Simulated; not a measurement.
# Np2Mn4, PBE with spin-orbit coupling: a self-consistent calculation at fixed positions

Program: an electronic-structure code (development build), plane waves with its own PAW datasets. The cell matches entry 1523177 of the Crystallography Open Database, at 1.004 times its volume per atom.

## Input

Lengths are in Å, energies in eV and positions fractional. Keys for the starting density, mixing and convergence are left out.

```yaml
crystal:
  lattice:
    - [0.0, 3.61967106, 3.61967106]
    - [3.61967106, 0.0, 3.61967106]
    - [3.61967106, 3.61967106, 0.0]
  atoms:
    - { symbol: Np, position: [0.0, 0.0, 0.0], spin: 3, spin_axis: [0.88087, -0.34869, 0.32012] }
    - { symbol: Np, position: [0.25, 0.25, 0.25], spin: 3, spin_axis: [0.88087, -0.34869, 0.32012] }
    - { symbol: Mn, position: [0.625, 0.625, 0.625], spin: 4.5, spin_axis: [0.88087, -0.34869, 0.32012] }
    - { symbol: Mn, position: [0.125, 0.625, 0.625], spin: 4.5, spin_axis: [0.88087, -0.34869, 0.32012] }
    - { symbol: Mn, position: [0.625, 0.625, 0.125], spin: 4.5, spin_axis: [0.88087, -0.34869, 0.32012] }
    - { symbol: Mn, position: [0.625, 0.125, 0.625], spin: 4.5, spin_axis: [0.88087, -0.34869, 0.32012] }
kpoints:
  mp_grid: { grid: [4, 4, 4], shift: [0.0, 0.0, 0.0] }
magnetization:
  noncollinear: true
  spin_orbit: true
scf:
  occupations: { method: fermi_dirac, width: 0.0398 }
hamiltonian:
  pseudopotentials: { kind: paw_fr }
  xc: pbe
basis:
  ecutwfc: 420
```

## Result

- Free energy: -44907.4884 eV per cell, -7484.5814 eV per atom (its zero depends on the PAW datasets)
- Energy extrapolated to zero smearing: -44907.4590 eV per cell
- Valence electrons: 90
- k-points at the start of the run: 36
- Spin: spinor wavefunctions
- Total spin moment of the cell: about (1.1, -1.1, 1.1) μB

Electrons near each atom are the smooth valence density's integral over a sphere (radii in Å: Np 1.40, Mn 1.40). The spheres may overlap, only waves up to 11 Å⁻¹ are summed, and the values aren't ionic charges. The spin moments are the program's own, under a smooth weight round each atom that overlaps its neighbours', so an atom can show some of a neighbour's spin and they needn't add up to the total.

| Atom | Electrons | Spin moment (x, y, z), μB |
|---|---|---|
| Np 1 | 12.29 | -1.42, 1.43, -1.43 |
| Np 2 | 12.29 | -1.42, 1.43, -1.43 |
| Mn 3 | 14.80 | 1.10, -1.15, 1.12 |
| Mn 4 | 14.80 | 1.10, -1.11, 1.15 |
| Mn 5 | 14.80 | 1.14, -1.11, 1.11 |
| Mn 6 | 14.80 | 1.11, -1.12, 1.12 |

Long-wave Fourier components of the smooth valence density, as the integral over the cell of the density times exp(-iG·r), in electrons:

| h k l | d, Å | Re | Im |
|---|---|---|---|
| 0 0 1 | 4.180 | -7.88 | 7.88 |
| 0 1 0 | 4.180 | -7.88 | 7.88 |
| 1 0 0 | 4.180 | -7.88 | 7.88 |
| 1 1 1 | 4.180 | -7.88 | -7.88 |
| 0 1 -1 | 2.559 | 9.91 | 0.00 |
| 1 0 -1 | 2.559 | 9.92 | 0.00 |
| 1 1 2 | 2.559 | 9.92 | 0.00 |
| 1 2 1 | 2.559 | 9.91 | 0.00 |
| 1 -1 0 | 2.559 | 9.91 | 0.00 |
| 2 1 1 | 2.559 | 9.92 | 0.00 |
| 1 2 2 | 2.183 | 15.0 | -15.0 |
| 2 1 2 | 2.183 | 15.0 | -15.0 |
| 0 1 2 | 2.183 | 15.0 | 15.0 |
| 0 2 1 | 2.183 | 15.0 | 15.0 |

This state isn't known to be the ground state. An open f shell has many self-consistent states, and a run often ends in a higher one.
